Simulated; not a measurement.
# NaO3, a composed functional: a self-consistent calculation at fixed positions

Program: an electronic-structure code (development build), plane waves with its own PAW datasets. The cell matches entry 1008882 of the Crystallography Open Database, at 1.004 times its volume per atom.

## Input

Lengths are in Å, energies in eV and positions fractional. Keys for the starting density, mixing and convergence are left out.

```yaml
crystal:
  lattice:
    - [-1.755651, 2.888689, 2.638282]
    - [3.511302, 0.0, 0.0]
    - [1.755651, 2.888689, -2.638282]
  atoms:
    - { symbol: Na, position: [0.5074, 0.0, 0.5074] }
    - { symbol: O, position: [0.0106, 0.0, 0.0106] }
    - { symbol: O, position: [0.095, 0.2139, 0.6672] }
    - { symbol: O, position: [0.6672, 0.7861, 0.095] }
kpoints:
  mp_grid: { grid: [5, 6, 5], shift: [0.0, 0.5, 0.0] }
magnetization:
  spin_polarized: false
scf:
  occupations: { method: fermi_dirac }
  lower_state_search: "off"
hamiltonian:
  pseudopotentials: { kind: paw }
  xc: { exchange: { slater: 0.71, rpbe: 0.29 }, correlation: pbe }
basis:
  ecutwfc: 420
```

## Result

- Free energy: -3120.6352 eV per cell, -780.1588 eV per atom (its zero depends on the PAW datasets)
- Energy extrapolated to zero smearing: -3120.5908 eV per cell
- Valence electrons: 27
- k-points at the start of the run: 45
- Spin: not polarised

Electrons near each atom are the smooth valence density's integral over a sphere (radii in Å: Na 1.40, O 0.95). The spheres may overlap, only waves up to 11 Å⁻¹ are summed, and the values aren't ionic charges.

| Atom | Electrons |
|---|---|
| Na 1 | 8.36 |
| O 2 | 5.90 |
| O 3 | 5.72 |
| O 4 | 5.72 |

Long-wave Fourier components of the smooth valence density, as its integral over the cell times exp(-iG·r), in electrons:

| h k l | d, Å | Re | Im |
|---|---|---|---|
| 0 0 1 | 3.896 | -1.00 | 1.51 |
| 1 0 0 | 3.896 | -1.00 | 1.51 |
| 0 1 1 | 3.001 | 3.80 | 5.90 |
| 1 -1 0 | 3.001 | 3.80 | 5.90 |
| 0 1 0 | 2.923 | 12.5 | 0.00 |
| 1 -1 -1 | 2.923 | 12.5 | 0.00 |
| 1 0 1 | 2.889 | 11.1 | 7.12 |
| 1 0 -1 | 2.638 | 2.82 | 0.00 |
| 0 1 2 | 2.055 | 8.22 | 0.29 |
| 1 1 1 | 2.055 | 8.22 | 0.29 |
| 1 -1 1 | 2.055 | 8.22 | 0.29 |
| 2 -1 0 | 2.055 | 8.22 | 0.29 |
| 0 1 -1 | 1.981 | -6.35 | 3.58 |
| 1 1 0 | 1.981 | -6.35 | -3.58 |

This state isn't known to be the ground state.
